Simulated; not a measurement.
# V2O2I2, r2SCAN +U: a self-consistent calculation at fixed positions

Program: an electronic-structure code (development build), plane waves with its own PAW datasets. The cell is a known structure type with other elements put in, then strained and with its atoms displaced. It was generated, and needn't be a real material.

## Input

Lengths are in Å, energies in eV and positions fractional. Keys for the starting density, mixing and convergence are left out.

```yaml
crystal:
  lattice:
    - [3.895655, -0.009955, -0.009513]
    - [-0.009955, 3.955286, -0.037966]
    - [-0.018044, -0.072009, 7.431455]
  atoms:
    - { symbol: V, position: [0.94678, 0.477327, 0.136012] }
    - { symbol: V, position: [0.525855, 0.967186, 0.833516] }
    - { symbol: O, position: [0.963771, 0.993727, 0.994245] }
    - { symbol: O, position: [0.546592, 0.534164, 0.02455] }
    - { symbol: I, position: [0.958271, 0.473854, 0.647575] }
    - { symbol: I, position: [0.471194, 0.995097, 0.362009] }
kpoints:
  mp_grid: { grid: [5, 5, 3], shift: [0.5, 0.5, 0.0] }
magnetization:
  spin_polarized: true
scf:
  occupations: { method: gaussian, width: 0.0227 }
hamiltonian:
  pseudopotentials: { kind: paw }
  xc: r2scan
  hubbard:
    projectors: all-electron-ortho-atomic
    sites: [{ species: V, l: d, u: 6.12, j: 0.97 }]
basis:
  ecutwfc: 500
```

## Result

- Free energy: -22023.9980 eV per cell, -3670.6663 eV per atom (its zero depends on the PAW datasets)
- Energy extrapolated to zero smearing: -22023.9975 eV per cell
- Valence electrons: 72
- k-points at the start of the run: 38
- Spin: collinear
- Total spin moment of the cell: about 4.0 μB

Electrons near each atom are the smooth valence density's integral over a sphere (radii in Å: V 1.40, O 0.95, I 1.40). The spheres may overlap, only waves up to 11 Å⁻¹ are summed, and the values aren't ionic charges. The spin moments are the program's own, from other spheres that don't overlap.

| Atom | Electrons | Spin moment, μB |
|---|---|---|
| V 1 | 12.03 | 1.45 |
| V 2 | 11.69 | 2.20 |
| O 3 | 5.63 | -0.27 |
| O 4 | 5.73 | -0.17 |
| I 5 | 15.19 | -0.16 |
| I 6 | 15.14 | -0.21 |

Long-wave Fourier components of the smooth valence density, as its integral over the cell times exp(-iG·r), in electrons:

| h k l | d, Å | Re | Im |
|---|---|---|---|
| 0 0 1 | 7.430 | 5.93 | 1.27 |
| 0 1 0 | 3.955 | 0.32 | 0.30 |
| 1 0 0 | 3.896 | -0.68 | 8.37 |
| 0 0 2 | 3.715 | -1.26 | -1.89 |
| 0 1 -1 | 3.519 | -1.14 | 4.71 |
| 0 1 1 | 3.463 | -2.45 | -0.25 |
| 1 0 -1 | 3.457 | 4.65 | 0.59 |
| 1 0 1 | 3.443 | -1.00 | 8.89 |
| 1 -1 0 | 2.782 | -25.1 | -0.48 |
| 1 1 0 | 2.768 | -24.5 | -10.7 |
| 0 1 -2 | 2.734 | 2.50 | -32.9 |
| 1 0 -2 | 2.695 | -3.52 | 30.3 |
| 0 1 2 | 2.682 | -5.30 | 33.8 |
| 1 0 2 | 2.682 | 7.61 | -28.7 |

This state isn't known to be the ground state.
